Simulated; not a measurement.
# S4Yb2H2, PBE: a self-consistent calculation at fixed positions

Program: an electronic-structure code (development build), plane waves with its own PAW datasets. The cell is a known structure type with other elements put in, at an estimated volume. It was generated, and needn't be a real material.

## Input

Lengths are in Å, energies in eV and positions fractional. Keys for the starting density, mixing and convergence are left out.

```yaml
crystal:
  lattice:
    - [6.78240149, 0.0, 0.0]
    - [0.0, 4.13645637, 0.0]
    - [-1.63066534, 0.0, 4.65643619]
  atoms:
    - { symbol: S, position: [0.571, 0.75, 0.755] }
    - { symbol: S, position: [0.429, 0.25, 0.245] }
    - { symbol: Yb, position: [0.1918, 0.75, 0.331], spin: 1.0 }
    - { symbol: Yb, position: [0.8082, 0.25, 0.669], spin: -1.0 }
    - { symbol: S, position: [0.058, 0.75, 0.771] }
    - { symbol: S, position: [0.942, 0.25, 0.229] }
    - { symbol: H, position: [0.582, 0.75, 0.988] }
    - { symbol: H, position: [0.418, 0.25, 0.012] }
kpoints:
  mp_grid: { grid: [3, 4, 4], shift: [0.5, 0.5, 0.0] }
magnetization:
  spin_polarized: true
scf:
  occupations: { method: cold, width: 0.0454 }
hamiltonian:
  pseudopotentials: { kind: paw }
  xc: pbe
total_charge: -1
basis:
  ecutwfc: 420
```

## Result

- Free energy: -31226.3033 eV per cell, -3903.2879 eV per atom (its zero depends on the PAW datasets)
- Energy extrapolated to zero smearing: -31226.3041 eV per cell
- Valence electrons: 75
- k-points at the start of the run: 14
- Spin: collinear
- Total spin moment of the cell: about -1.0 μB

Electrons near each atom are the smooth valence density's integral over a sphere (radii in Å: S 1.32, Yb 1.40, H 0.66). The spheres may overlap, only waves up to 11 Å⁻¹ are summed, and the values aren't ionic charges. The spin moments are the program's own, from other spheres that don't overlap.

| Atom | Electrons | Spin moment, μB |
|---|---|---|
| S 1 | 5.93 | 0.00 |
| S 2 | 5.93 | 0.00 |
| Yb 3 | 22.31 | -0.42 |
| Yb 4 | 22.31 | -0.42 |
| S 5 | 5.62 | -0.06 |
| S 6 | 5.62 | -0.06 |
| H 7 | 1.03 | 0.00 |
| H 8 | 1.03 | 0.00 |

Long-wave Fourier components of the smooth valence density, as its integral over the cell times exp(-iG·r), in electrons:

| h k l | d, Å | Re | Im |
|---|---|---|---|
| 1 0 0 | 6.401 | 14.5 | 0.00 |
| 0 0 1 | 4.656 | -16.4 | 0.00 |
| 1 0 -1 | 4.548 | 25.6 | 0.00 |
| 1 1 0 | 3.474 | 32.2 | 0.00 |
| 1 -1 0 | 3.474 | -32.2 | 0.00 |
| 1 0 1 | 3.284 | -35.4 | 0.00 |
| 2 0 0 | 3.201 | -16.5 | 0.00 |
| 2 0 -1 | 3.172 | 24.8 | 0.00 |
| 0 1 1 | 3.092 | 17.6 | 0.00 |
| 0 1 -1 | 3.092 | -17.6 | 0.00 |
| 1 1 -1 | 3.060 | -26.0 | 0.00 |
| 1 -1 -1 | 3.060 | 26.0 | 0.00 |
| 1 1 1 | 2.572 | -4.73 | 0.00 |
| 1 -1 1 | 2.572 | 4.73 | 0.00 |

This state isn't known to be the ground state.
